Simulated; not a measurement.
# AuLu, PBE: a self-consistent calculation at fixed positions

Program: an electronic-structure code (development build), plane waves with its own PAW datasets. The cell is a known structure type with other elements put in, then strained and with its atoms displaced. It was generated, and needn't be a real material.

## Input

Lengths are in Å, energies in eV and positions fractional. Keys for the starting density, mixing and convergence are left out.

```yaml
crystal:
  lattice:
    - [3.544778, 0.056065, 0.021414]
    - [0.056065, 3.338446, 0.006635]
    - [0.021414, 0.006635, 3.581147]
  atoms:
    - { symbol: Au, position: [0.002269, 0.979562, 0.007109] }
    - { symbol: Lu, position: [0.51263, 0.500466, 0.496175] }
kpoints:
  mp_grid: { grid: [5, 5, 5], shift: [0.5, 0.0, 0.5] }
magnetization:
  spin_polarized: false
scf:
  occupations: { method: methfessel_paxton, width: 0.0534 }
  lower_state_search: "off"
hamiltonian:
  pseudopotentials: { kind: paw }
  xc: pbe
basis:
  ecutwfc: 420
```

## Result

- Free energy: -27883.3834 eV per cell, -13941.6917 eV per atom (its zero depends on the PAW datasets)
- Energy extrapolated to zero smearing: -27883.3833 eV per cell
- Valence electrons: 44
- k-points at the start of the run: 63
- Spin: not polarised

Electrons near each atom are the smooth valence density's integral over a sphere (radii in Å: Au 1.40, Lu 1.40). The spheres may overlap, only waves up to 11 Å⁻¹ are summed, and the values aren't ionic charges.

| Atom | Electrons |
|---|---|
| Au 1 | 17.95 |
| Lu 2 | 22.90 |

Long-wave Fourier components of the smooth valence density, as its integral over the cell times exp(-iG·r), in electrons:

| h k l | d, Å | Re | Im |
|---|---|---|---|
| 0 0 1 | 3.581 | -5.39 | -1.06 |
| 1 0 0 | 3.543 | -5.32 | 1.30 |
| 0 1 0 | 3.337 | -5.47 | 1.71 |
| 1 0 1 | 2.534 | 25.1 | -1.43 |
| 1 0 -1 | 2.504 | 24.8 | -1.27 |
| 1 1 0 | 2.470 | 24.5 | -0.15 |
| 0 1 1 | 2.446 | 24.3 | 1.10 |
| 0 1 -1 | 2.437 | 24.1 | 1.21 |
| 1 -1 0 | 2.391 | 23.7 | -2.42 |
| 1 1 1 | 2.044 | -5.68 | 1.25 |
| 1 1 -1 | 2.023 | -5.70 | 2.47 |
| 1 -1 1 | 1.993 | -5.77 | -0.63 |
| 1 -1 -1 | 1.983 | -5.63 | 0.58 |
| 0 0 2 | 1.790 | 16.7 | 0.02 |

This state isn't known to be the ground state.
